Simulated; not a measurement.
# Hf2W4, PBE: a self-consistent calculation at fixed positions

Program: an electronic-structure code (development build), plane waves with its own PAW datasets. The cell is strained, with displaced atoms. It was generated, and needn't be a real material.

## Input

Lengths are in Å, energies in eV and positions fractional. Keys for the starting density, mixing and convergence are left out.

```yaml
crystal:
  lattice:
    - [-0.073666, 3.895589, 3.853613]
    - [3.793612, -0.02384, 3.803787]
    - [3.801428, 3.853578, -0.031656]
  atoms:
    - { symbol: Hf, position: [0.99998, 0.990932, 0.08424] }
    - { symbol: Hf, position: [0.235271, 0.27118, 0.228186] }
    - { symbol: W, position: [0.595879, 0.590696, 0.660062] }
    - { symbol: W, position: [0.082196, 0.624392, 0.60781] }
    - { symbol: W, position: [0.611832, 0.621199, 0.1185] }
    - { symbol: W, position: [0.640149, 0.103643, 0.579685] }
kpoints:
  mp_grid: { grid: [4, 4, 4], shift: [0.5, 0.5, 0.0] }
magnetization:
  spin_polarized: false
scf:
  occupations: { method: fermi_dirac }
  lower_state_search: "off"
hamiltonian:
  pseudopotentials: { kind: paw }
  xc: pbe
basis:
  ecutwfc: 420
```

## Result

- Free energy: -72980.2723 eV per cell, -12163.3787 eV per atom (its zero depends on the PAW datasets)
- Energy extrapolated to zero smearing: -72980.2005 eV per cell
- Valence electrons: 108
- k-points at the start of the run: 32
- Spin: not polarised

Electrons near each atom are the smooth valence density's integral over a sphere (radii in Å: Hf 1.40, W 1.40). The spheres may overlap, only waves up to 11 Å⁻¹ are summed, and the values aren't ionic charges.

| Atom | Electrons |
|---|---|
| Hf 1 | 24.15 |
| Hf 2 | 23.92 |
| W 3 | 12.58 |
| W 4 | 12.69 |
| W 5 | 12.60 |
| W 6 | 12.72 |

Long-wave Fourier components of the smooth valence density, as its integral over the cell times exp(-iG·r), in electrons:

| h k l | d, Å | Re | Im |
|---|---|---|---|
| 1 0 0 | 4.515 | 9.34 | -5.79 |
| 0 0 1 | 4.450 | 6.24 | -18.7 |
| 0 1 0 | 4.437 | 3.20 | -6.19 |
| 1 1 1 | 4.401 | 8.03 | -6.97 |
| 1 0 1 | 3.886 | -5.46 | -15.3 |
| 1 1 0 | 3.844 | 1.78 | 2.42 |
| 0 1 1 | 3.833 | -5.62 | -9.94 |
| 1 -1 0 | 2.752 | 32.7 | 2.64 |
| 1 0 -1 | 2.744 | 29.4 | 6.28 |
| 2 1 1 | 2.739 | 31.9 | -7.66 |
| 0 1 -1 | 2.727 | 28.6 | 7.78 |
| 1 1 2 | 2.706 | 22.5 | -4.08 |
| 1 2 1 | 2.686 | 31.3 | -8.82 |
| 2 0 1 | 2.357 | 12.2 | 15.4 |

This state isn't known to be the ground state.
